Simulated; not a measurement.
# SeO2Y2, BLYP: a self-consistent calculation at fixed positions

Program: an electronic-structure code (development build), plane waves with its own PAW datasets. The cell is a known structure type with other elements put in, at an estimated volume. It was generated, and needn't be a real material.

## Input

Lengths are in Å, energies in eV and positions fractional. Keys for the starting density, mixing and convergence are left out.

```yaml
crystal:
  lattice:
    - [3.836905, 0.0, 0.0]
    - [-1.918452, 3.322861, 0.0]
    - [0.0, 0.0, 6.790123]
  atoms:
    - { symbol: Se, position: [0.0, 0.0, 0.0] }
    - { symbol: O, position: [0.3333, 0.6667, 0.62] }
    - { symbol: O, position: [0.6667, 0.3333, 0.38] }
    - { symbol: "Y", position: [0.3333, 0.6667, 0.29] }
    - { symbol: "Y", position: [0.6667, 0.3333, 0.71] }
kpoints:
  mp_grid: { grid: [5, 5, 3], shift: [0.0, 0.0, 0.5] }
magnetization:
  spin_polarized: false
scf:
  occupations: { method: fermi_dirac, width: 0.1335 }
  lower_state_search: "off"
hamiltonian:
  pseudopotentials: { kind: paw }
  xc: blyp
basis:
  ecutwfc: 420
```

## Result

- Free energy: -14352.3914 eV per cell, -2870.4783 eV per atom (its zero depends on the PAW datasets)
- Energy extrapolated to zero smearing: -14352.3914 eV per cell
- Valence electrons: 50
- k-points at the start of the run: 24
- Spin: not polarised

Electrons near each atom are the smooth valence density's integral over a sphere (radii in Å: Se 1.40, O 0.95, Y 1.40). The spheres may overlap, only waves up to 11 Å⁻¹ are summed, and the values aren't ionic charges.

| Atom | Electrons |
|---|---|
| Se 1 | 15.27 |
| O 2 | 5.74 |
| O 3 | 5.74 |
| Y 4 | 8.96 |
| Y 5 | 8.96 |

Long-wave Fourier components of the smooth valence density, as its integral over the cell times exp(-iG·r), in electrons:

| h k l | d, Å | Re | Im |
|---|---|---|---|
| 0 0 1 | 6.790 | 1.88 | 0.00 |
| 0 0 2 | 3.395 | 2.02 | 0.00 |
| 1 0 0 | 3.323 | 0.89 | 0.00 |
| 0 1 0 | 3.323 | 0.89 | 0.00 |
| 1 -1 0 | 3.323 | 0.88 | 0.00 |
| 0 1 1 | 2.985 | 19.0 | 0.00 |
| 0 1 -1 | 2.985 | 12.3 | 0.00 |
| 1 0 1 | 2.985 | 12.3 | 0.00 |
| 1 0 -1 | 2.985 | 19.0 | 0.00 |
| 1 -1 1 | 2.985 | 19.0 | 0.00 |
| 1 -1 -1 | 2.985 | 12.3 | 0.00 |
| 0 1 2 | 2.375 | 15.6 | 0.00 |
| 0 1 -2 | 2.375 | 9.04 | 0.00 |
| 1 0 2 | 2.375 | 9.04 | 0.00 |

This state isn't known to be the ground state.
